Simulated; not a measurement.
# Pr3InO, r2SCAN: a self-consistent calculation at fixed positions

Program: an electronic-structure code (development build), plane waves with its own PAW datasets. The cell is strained, with displaced atoms. It was generated, and needn't be a real material.

## Input

Lengths are in Å, energies in eV and positions fractional. Keys for the starting density, mixing and convergence are left out.

```yaml
crystal:
  lattice:
    - [4.903308, 0.03304, 0.116461]
    - [0.03304, 4.884833, -0.15176]
    - [0.116461, -0.15176, 4.947551]
  atoms:
    - { symbol: Pr, position: [0.017634, 0.486656, 0.514222] }
    - { symbol: Pr, position: [0.499965, 0.010912, 0.51858] }
    - { symbol: Pr, position: [0.524628, 0.511577, 0.986128] }
    - { symbol: In, position: [0.993701, 0.991463, 0.000784] }
    - { symbol: O, position: [0.507614, 0.531252, 0.480027] }
kpoints:
  mp_grid: { grid: [4, 4, 4], shift: [0.0, 0.5, 0.5] }
magnetization:
  spin_polarized: false
scf:
  occupations: { method: fermi_dirac }
  lower_state_search: standard
hamiltonian:
  pseudopotentials: { kind: paw }
  xc: r2scan
basis:
  ecutwfc: 500
```

## Result

- Free energy: -27027.7017 eV per cell, -5405.5403 eV per atom (its zero depends on the PAW datasets)
- Energy extrapolated to zero smearing: -27027.3644 eV per cell
- Valence electrons: 58
- k-points at the start of the run: 32
- Spin: not polarised

Electrons near each atom are the smooth valence density's integral over a sphere (radii in Å: Pr 1.40, In 1.40, O 0.95). The spheres may overlap, only waves up to 11 Å⁻¹ are summed, and the values aren't ionic charges.

| Atom | Electrons |
|---|---|
| Pr 1 | 10.51 |
| Pr 2 | 10.53 |
| Pr 3 | 10.51 |
| In 4 | 11.55 |
| O 5 | 5.73 |

Long-wave Fourier components of the smooth valence density, as its integral over the cell times exp(-iG·r), in electrons:

| h k l | d, Å | Re | Im |
|---|---|---|---|
| 0 0 1 | 4.936 | -3.93 | 2.01 |
| 1 0 0 | 4.899 | -3.96 | 1.07 |
| 0 1 0 | 4.877 | -3.88 | 0.86 |
| 0 1 -1 | 3.583 | 6.41 | 0.97 |
| 1 0 1 | 3.563 | 6.77 | 1.70 |
| 1 1 0 | 3.484 | 6.32 | -1.21 |
| 1 -1 0 | 3.430 | 6.71 | 0.86 |
| 1 0 -1 | 3.397 | 6.72 | 2.02 |
| 0 1 1 | 3.366 | 6.72 | 1.11 |
| 1 -1 1 | 2.924 | 19.0 | -3.04 |
| 1 1 -1 | 2.860 | 18.4 | 1.21 |
| 1 1 1 | 2.833 | 17.9 | -1.09 |
| 1 -1 -1 | 2.720 | 16.8 | -0.59 |
| 0 0 2 | 2.468 | 21.7 | -0.09 |

This state isn't known to be the ground state.
